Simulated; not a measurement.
# Cr2Na4F8, PBE: a self-consistent calculation at fixed positions

Program: an electronic-structure code (development build), plane waves with its own PAW datasets. The cell is strained, with displaced atoms. It was generated, and needn't be a real material.

## Input

Lengths are in Å, energies in eV and positions fractional. Keys for the starting density, mixing and convergence are left out.

```yaml
crystal:
  lattice:
    - [3.341554, -0.020645, 0.05995]
    - [-0.058883, 9.501824, -0.130562]
    - [-0.179815, -0.075624, 5.559015]
  atoms:
    - { symbol: Cr, position: [0.00656, 0.998907, 0.991146] }
    - { symbol: Cr, position: [0.963968, 0.509864, 0.51045] }
    - { symbol: Na, position: [0.490258, 0.195237, 0.424615] }
    - { symbol: Na, position: [0.46166, 0.685219, 0.070441] }
    - { symbol: Na, position: [0.495454, 0.814336, 0.553917] }
    - { symbol: Na, position: [0.473253, 0.327213, 0.924317] }
    - { symbol: F, position: [0.56959, 0.451102, 0.249926] }
    - { symbol: F, position: [0.448797, 0.948492, 0.234061] }
    - { symbol: F, position: [0.424433, 0.544069, 0.731217] }
    - { symbol: F, position: [0.554074, 0.040401, 0.752109] }
    - { symbol: F, position: [0.990882, 0.185487, 0.129712] }
    - { symbol: F, position: [0.009707, 0.687733, 0.366268] }
    - { symbol: F, position: [0.014518, 0.805803, 0.872464] }
    - { symbol: F, position: [0.98398, 0.299408, 0.625946] }
kpoints:
  mp_grid: { grid: [5, 2, 3], shift: [0.5, 0.0, 0.5] }
magnetization:
  spin_polarized: false
scf:
  occupations: { method: fermi_dirac }
  lower_state_search: "off"
hamiltonian:
  pseudopotentials: { kind: paw }
  xc: pbe
basis:
  ecutwfc: 420
```

## Result

- Free energy: -19176.1357 eV per cell, -1369.7240 eV per atom (its zero depends on the PAW datasets)
- Energy extrapolated to zero smearing: -19175.8083 eV per cell
- Valence electrons: 120
- k-points at the start of the run: 16
- Spin: not polarised

Electrons near each atom are the smooth valence density's integral over a sphere (radii in Å: Cr 1.40, Na 1.40, F 0.96). The spheres may overlap, only waves up to 11 Å⁻¹ are summed, and the values aren't ionic charges.

| Atom | Electrons |
|---|---|
| Cr 1 | 13.56 |
| Cr 2 | 13.58 |
| Na 3 | 8.42 |
| Na 4 | 8.41 |
| Na 5 | 8.40 |
| Na 6 | 8.40 |
| F 7 | 6.71 |
| F 8 | 6.70 |
| F 9 | 6.72 |
| F 10 | 6.69 |
| F 11 | 6.74 |
| F 12 | 6.76 |
| F 13 | 6.74 |
| F 14 | 6.72 |

Long-wave Fourier components of the smooth valence density, as its integral over the cell times exp(-iG·r), in electrons:

| h k l | d, Å | Re | Im |
|---|---|---|---|
| 0 1 0 | 9.499 | -0.73 | 1.18 |
| 0 0 1 | 5.560 | -0.30 | 0.42 |
| 0 1 -1 | 4.856 | 19.3 | 0.28 |
| 0 2 0 | 4.749 | 4.39 | -0.04 |
| 0 1 1 | 4.742 | 20.2 | -0.34 |
| 0 2 -1 | 3.661 | 8.92 | -0.50 |
| 0 2 1 | 3.563 | -5.24 | 4.30 |
| 1 0 0 | 3.341 | -5.94 | -1.65 |
| 0 3 0 | 3.166 | 0.70 | 2.35 |
| 1 -1 0 | 3.165 | -3.50 | -1.83 |
| 1 1 0 | 3.139 | 5.02 | -0.98 |
| 1 0 -1 | 2.883 | -0.02 | -6.05 |
| 1 0 1 | 2.846 | 1.51 | -2.85 |
| 0 3 -1 | 2.784 | 27.2 | -6.14 |

This state isn't known to be the ground state.
